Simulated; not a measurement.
# Mn2Rh2, PBE: a self-consistent calculation at fixed positions

Program: an electronic-structure code (development build), plane waves with its own PAW datasets. The cell is strained, with displaced atoms. It was generated, and needn't be a real material.

## Input

Lengths are in Å, energies in eV and positions fractional. Keys for the starting density, mixing and convergence are left out.

```yaml
crystal:
  lattice:
    - [4.034844, 0.016154, 0.047028]
    - [0.016154, 3.932049, 0.04068]
    - [0.042601, 0.03685, 3.666052]
  atoms:
    - { symbol: Mn, position: [0.502444, 0.57398, 0.065545] }
    - { symbol: Rh, position: [0.005055, 0.517805, 0.456982] }
    - { symbol: Rh, position: [0.48896, 0.042206, 0.388989] }
    - { symbol: Mn, position: [0.988007, 0.996643, 0.991538] }
kpoints:
  mp_grid: { grid: [5, 5, 5], shift: [0.5, 0.5, 0.5] }
magnetization:
  spin_polarized: false
scf:
  occupations: { method: fermi_dirac }
  lower_state_search: "off"
hamiltonian:
  pseudopotentials: { kind: paw }
  xc: pbe
basis:
  ecutwfc: 420
```

## Result

- Free energy: -20601.8726 eV per cell, -5150.4681 eV per atom (its zero depends on the PAW datasets)
- Energy extrapolated to zero smearing: -20601.7565 eV per cell
- Valence electrons: 64
- k-points at the start of the run: 63
- Spin: not polarised

Electrons near each atom are the smooth valence density's integral over a sphere (radii in Å: Mn 1.40, Rh 1.40). The spheres may overlap, only waves up to 11 Å⁻¹ are summed, and the values aren't ionic charges.

| Atom | Electrons |
|---|---|
| Mn 1 | 14.93 |
| Rh 2 | 16.29 |
| Rh 3 | 16.47 |
| Mn 4 | 14.59 |

Long-wave Fourier components of the smooth valence density, as its integral over the cell times exp(-iG·r), in electrons:

| h k l | d, Å | Re | Im |
|---|---|---|---|
| 1 0 0 | 4.034 | 0.02 | -0.22 |
| 0 1 0 | 3.931 | 0.89 | 3.70 |
| 0 0 1 | 3.665 | 0.88 | -15.3 |
| 1 1 0 | 2.826 | -1.18 | -0.22 |
| 1 -1 0 | 2.805 | -0.67 | 0.75 |
| 1 0 1 | 2.744 | -1.69 | 9.83 |
| 0 1 1 | 2.708 | 4.27 | 5.65 |
| 1 0 -1 | 2.682 | -0.67 | -6.30 |
| 0 1 -1 | 2.654 | 3.44 | 4.47 |
| 1 1 1 | 2.272 | 28.3 | -0.47 |
| 1 -1 1 | 2.229 | 27.7 | 10.5 |
| 1 -1 -1 | 2.225 | 28.4 | 2.06 |
| 1 1 -1 | 2.205 | 28.1 | -9.18 |
| 2 0 0 | 2.017 | 28.3 | 1.40 |

This state isn't known to be the ground state.
